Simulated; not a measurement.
# Co3V, PBE: a self-consistent calculation at fixed positions

Program: an electronic-structure code (development build), plane waves with its own PAW datasets. The cell is a known structure type with other elements put in, then strained and with its atoms displaced. It was generated, and needn't be a real material.

## Input

Lengths are in Å, energies in eV and positions fractional. Keys for the starting density, mixing and convergence are left out.

```yaml
crystal:
  lattice:
    - [3.635091, 0.028189, -0.020785]
    - [0.028189, 3.519855, -0.015554]
    - [-0.020785, -0.015554, 3.512601]
  atoms:
    - { symbol: Co, position: [0.019817, 0.496995, 0.496792] }
    - { symbol: Co, position: [0.502789, 0.006775, 0.520583] }
    - { symbol: Co, position: [0.515516, 0.504447, 0.026184] }
    - { symbol: V, position: [0.997596, 0.985622, 0.992868] }
kpoints:
  mp_grid: { grid: [5, 5, 5], shift: [0.5, 0.5, 0.5] }
magnetization:
  spin_polarized: false
scf:
  occupations: { method: fermi_dirac, width: 0.0261 }
  lower_state_search: "off"
hamiltonian:
  pseudopotentials: { kind: paw }
  xc: pbe
basis:
  ecutwfc: 420
```

## Result

- Free energy: -18291.4250 eV per cell, -4572.8563 eV per atom (its zero depends on the PAW datasets)
- Energy extrapolated to zero smearing: -18291.4206 eV per cell
- Valence electrons: 64
- k-points at the start of the run: 63
- Spin: not polarised

Electrons near each atom are the smooth valence density's integral over a sphere (radii in Å: Co 1.39, V 1.40). The spheres may overlap, only waves up to 11 Å⁻¹ are summed, and the values aren't ionic charges.

| Atom | Electrons |
|---|---|
| Co 1 | 17.13 |
| Co 2 | 17.12 |
| Co 3 | 17.12 |
| V 4 | 12.63 |

Long-wave Fourier components of the smooth valence density, as its integral over the cell times exp(-iG·r), in electrons:

| h k l | d, Å | Re | Im |
|---|---|---|---|
| 1 0 0 | 3.635 | -4.37 | 0.02 |
| 0 1 0 | 3.519 | -4.37 | 0.39 |
| 0 0 1 | 3.512 | -4.40 | -0.32 |
| 1 1 0 | 2.548 | -4.23 | 1.23 |
| 1 0 -1 | 2.540 | -4.12 | 1.96 |
| 1 0 1 | 2.511 | -3.86 | 2.90 |
| 1 -1 0 | 2.509 | -4.10 | 0.01 |
| 0 1 -1 | 2.497 | -4.03 | -2.22 |
| 0 1 1 | 2.475 | -3.86 | 5.49 |
| 1 1 -1 | 2.077 | 35.2 | 0.19 |
| 1 1 1 | 2.049 | 34.2 | -4.56 |
| 1 -1 -1 | 2.043 | 34.5 | 0.14 |
| 1 -1 1 | 2.040 | 34.4 | -4.61 |
| 2 0 0 | 1.817 | 30.7 | -4.00 |

This state isn't known to be the ground state.
